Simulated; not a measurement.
# Ga4Zr2, PBE: a self-consistent calculation at fixed positions

Program: an electronic-structure code (development build), plane waves with its own PAW datasets. The cell is a known structure type with other elements put in, then strained and with its atoms displaced. It was generated, and needn't be a real material.

## Input

Lengths are in Å, energies in eV and positions fractional. Keys for the starting density, mixing and convergence are left out.

```yaml
crystal:
  lattice:
    - [3.847456, -0.045459, -0.024023]
    - [2.013913, -7.606157, 0.069729]
    - [0.0237, 0.040649, -3.793986]
  atoms:
    - { symbol: Ga, position: [0.762823, 0.505843, 0.760838] }
    - { symbol: Ga, position: [0.252574, 0.506063, 0.263047] }
    - { symbol: Zr, position: [0.112802, 0.799186, 0.760928] }
    - { symbol: Zr, position: [0.886244, 0.211275, 0.233935] }
    - { symbol: Ga, position: [0.462813, 0.124145, 0.748291] }
    - { symbol: Ga, position: [0.549773, 0.875423, 0.268312] }
kpoints:
  mp_grid: { grid: [5, 3, 5], shift: [0.0, 0.5, 0.0] }
magnetization:
  spin_polarized: false
scf:
  occupations: { method: fermi_dirac }
  lower_state_search: "off"
hamiltonian:
  pseudopotentials: { kind: paw }
  xc: pbe
basis:
  ecutwfc: 420
```

## Result

- Free energy: -23501.9548 eV per cell, -3916.9925 eV per atom (its zero depends on the PAW datasets)
- Energy extrapolated to zero smearing: -23501.8734 eV per cell
- Valence electrons: 76
- k-points at the start of the run: 38
- Spin: not polarised

Electrons near each atom are the smooth valence density's integral over a sphere (radii in Å: Ga 1.40, Zr 1.40). The spheres may overlap, only waves up to 11 Å⁻¹ are summed, and the values aren't ionic charges.

| Atom | Electrons |
|---|---|
| Ga 1 | 12.11 |
| Ga 2 | 12.11 |
| Zr 3 | 10.07 |
| Zr 4 | 10.04 |
| Ga 5 | 12.24 |
| Ga 6 | 12.24 |

Long-wave Fourier components of the smooth valence density, as its integral over the cell times exp(-iG·r), in electrons:

| h k l | d, Å | Re | Im |
|---|---|---|---|
| 0 1 0 | 7.580 | -1.25 | 0.74 |
| 0 0 1 | 3.793 | -0.15 | 0.11 |
| 0 2 0 | 3.790 | 7.67 | -0.67 |
| 1 1 0 | 3.750 | -5.98 | 0.38 |
| 1 0 0 | 3.707 | -7.68 | 0.77 |
| 0 1 -1 | 3.422 | -1.13 | -1.45 |
| 0 1 1 | 3.363 | 0.40 | -0.47 |
| 1 2 0 | 3.097 | -8.17 | 0.35 |
| 1 -1 0 | 3.026 | -14.6 | 0.18 |
| 0 2 -1 | 2.711 | -12.6 | -1.32 |
| 1 1 1 | 2.676 | 4.62 | -1.99 |
| 1 0 1 | 2.675 | -4.04 | 1.73 |
| 1 1 -1 | 2.657 | -1.55 | 0.03 |
| 0 2 1 | 2.652 | 10.7 | -0.52 |

This state isn't known to be the ground state.
